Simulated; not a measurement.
# LaN, PBE: a self-consistent calculation at fixed positions

Program: an electronic-structure code (development build), plane waves with its own PAW datasets. The cell is a slab in vacuum. It was generated, and needn't be a real material.

## Input

Lengths are in Å, energies in eV and positions fractional. Keys for the starting density, mixing and convergence are left out.

```yaml
crystal:
  lattice:
    - [3.689023, 0.0, 0.0]
    - [1.830074, 3.204936, 0.0]
    - [0.0, 0.0, 19.50991865]
  atoms:
    - { symbol: La, position: [0.171537, 0.360943, 0.54442654] }
    - { symbol: "N", position: [0.538793, 0.532362, 0.45557346] }
kpoints:
  mp_grid: { grid: [6, 6, 1], shift: [0.0, 0.0, 0.0] }
magnetization:
  spin_polarized: false
scf:
  occupations: { method: fermi_dirac }
hamiltonian:
  pseudopotentials: { kind: paw }
  xc: pbe
basis:
  ecutwfc: 420
```

## Result

- Free energy: -6631.6011 eV per cell, -3315.8006 eV per atom (its zero depends on the PAW datasets)
- Energy extrapolated to zero smearing: -6631.5686 eV per cell
- Valence electrons: 16
- k-points at the start of the run: 20
- Spin: not polarised

Electrons near each atom are the smooth valence density's integral over a sphere (radii in Å: La 1.40, N 1.02). The spheres may overlap, only waves up to 11 Å⁻¹ are summed, and the values aren't ionic charges.

| Atom | Electrons |
|---|---|
| La 1 | 8.24 |
| N 2 | 4.33 |

Long-wave Fourier components of the smooth valence density, as its integral over the cell times exp(-iG·r), in electrons:

| h k l | d, Å | Re | Im |
|---|---|---|---|
| 0 0 1 | 19.510 | -15.0 | 1.45 |
| 0 0 2 | 9.755 | 12.4 | -2.44 |
| 0 0 3 | 6.503 | -8.85 | 2.76 |
| 0 0 4 | 4.878 | 5.11 | -2.50 |
| 0 0 5 | 3.902 | -1.78 | 1.88 |
| 0 0 6 | 3.252 | -0.78 | -1.15 |
| 0 1 0 | 3.205 | -6.35 | -2.69 |
| 1 0 0 | 3.204 | -1.35 | -3.00 |
| 1 1 0 | 3.191 | -1.06 | -0.65 |
| 0 1 1 | 3.163 | 7.16 | 2.69 |
| 0 1 -1 | 3.163 | 4.89 | 2.37 |
| 1 0 1 | 3.161 | 2.57 | 4.30 |
| 1 0 -1 | 3.161 | 0.04 | 1.36 |
| 1 1 1 | 3.149 | 0.36 | -1.36 |

This state isn't known to be the ground state.
